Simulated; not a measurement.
# O3LaMo, r2SCAN with spin-orbit coupling: a self-consistent calculation at fixed positions

Program: an electronic-structure code (development build), plane waves with its own PAW datasets. The cell is a known structure type with other elements put in, then strained and with its atoms displaced. It was generated, and needn't be a real material.

## Input

Lengths are in Å, energies in eV and positions fractional. Keys for the starting density, mixing and convergence are left out.

```yaml
crystal:
  lattice:
    - [4.053428, 0.026013, 0.006119]
    - [0.026013, 4.065756, 0.05549]
    - [0.006119, 0.05549, 3.996919]
  atoms:
    - { symbol: O, position: [0.527556, 0.487513, 0.030168] }
    - { symbol: O, position: [0.013926, 0.506965, 0.471998] }
    - { symbol: O, position: [0.528286, 0.020282, 0.46028] }
    - { symbol: La, position: [0.970855, 0.990225, 0.962079] }
    - { symbol: Mo, position: [0.496017, 0.474565, 0.517821], spin: 2, spin_axis: [0.24004, 0.35705, -0.90272] }
kpoints:
  mp_grid: { grid: [5, 5, 5], shift: [0.5, 0.0, 0.0] }
magnetization:
  noncollinear: true
  spin_orbit: true
scf:
  occupations: { method: fermi_dirac, width: 0.0997 }
hamiltonian:
  pseudopotentials: { kind: paw_fr }
  xc: r2scan
basis:
  ecutwfc: 500
```

## Result

- Free energy: -12922.7381 eV per cell, -2584.5476 eV per atom (its zero depends on the PAW datasets)
- Energy extrapolated to zero smearing: -12922.7007 eV per cell
- Valence electrons: 43
- k-points at the start of the run: 125
- Spin: spinor wavefunctions
- Total spin moment of the cell: about (0.6, 0.8, -2.1) μB

Electrons near each atom are the smooth valence density's integral over a sphere (radii in Å: O 0.95, La 1.40, Mo 1.40). The spheres may overlap, only waves up to 11 Å⁻¹ are summed, and the values aren't ionic charges. The spin moments are the program's own, under a smooth weight round each atom that overlaps its neighbours', so an atom can show some of a neighbour's spin and they needn't add up to the total.

| Atom | Electrons | Spin moment (x, y, z), μB |
|---|---|---|
| O 1 | 5.80 | 0.07, 0.11, -0.27 |
| O 2 | 5.77 | 0.06, 0.10, -0.24 |
| O 3 | 5.80 | 0.07, 0.10, -0.26 |
| La 4 | 8.10 | 0.02, 0.03, -0.09 |
| Mo 5 | 13.44 | 0.34, 0.50, -1.27 |

Long-wave Fourier components of the smooth valence density, as its integral over the cell times exp(-iG·r), in electrons:

| h k l | d, Å | Re | Im |
|---|---|---|---|
| 0 1 0 | 4.064 | -8.95 | -2.04 |
| 1 0 0 | 4.053 | -8.97 | 2.24 |
| 0 0 1 | 3.996 | -8.95 | -0.66 |
| 0 1 1 | 2.889 | 6.58 | 1.99 |
| 1 1 0 | 2.888 | 6.69 | 3.79 |
| 1 -1 0 | 2.852 | 6.34 | -1.21 |
| 1 0 1 | 2.849 | 6.48 | 2.35 |
| 1 0 -1 | 2.842 | 6.19 | 0.07 |
| 0 1 -1 | 2.811 | 6.38 | 0.81 |
| 1 1 1 | 2.365 | 7.43 | -0.39 |
| 1 -1 -1 | 2.341 | 7.47 | -2.29 |
| 1 1 -1 | 2.317 | 7.19 | -4.37 |
| 1 -1 1 | 2.303 | 7.18 | 1.83 |
| 0 2 0 | 2.032 | 14.9 | 1.02 |

This state isn't known to be the ground state.
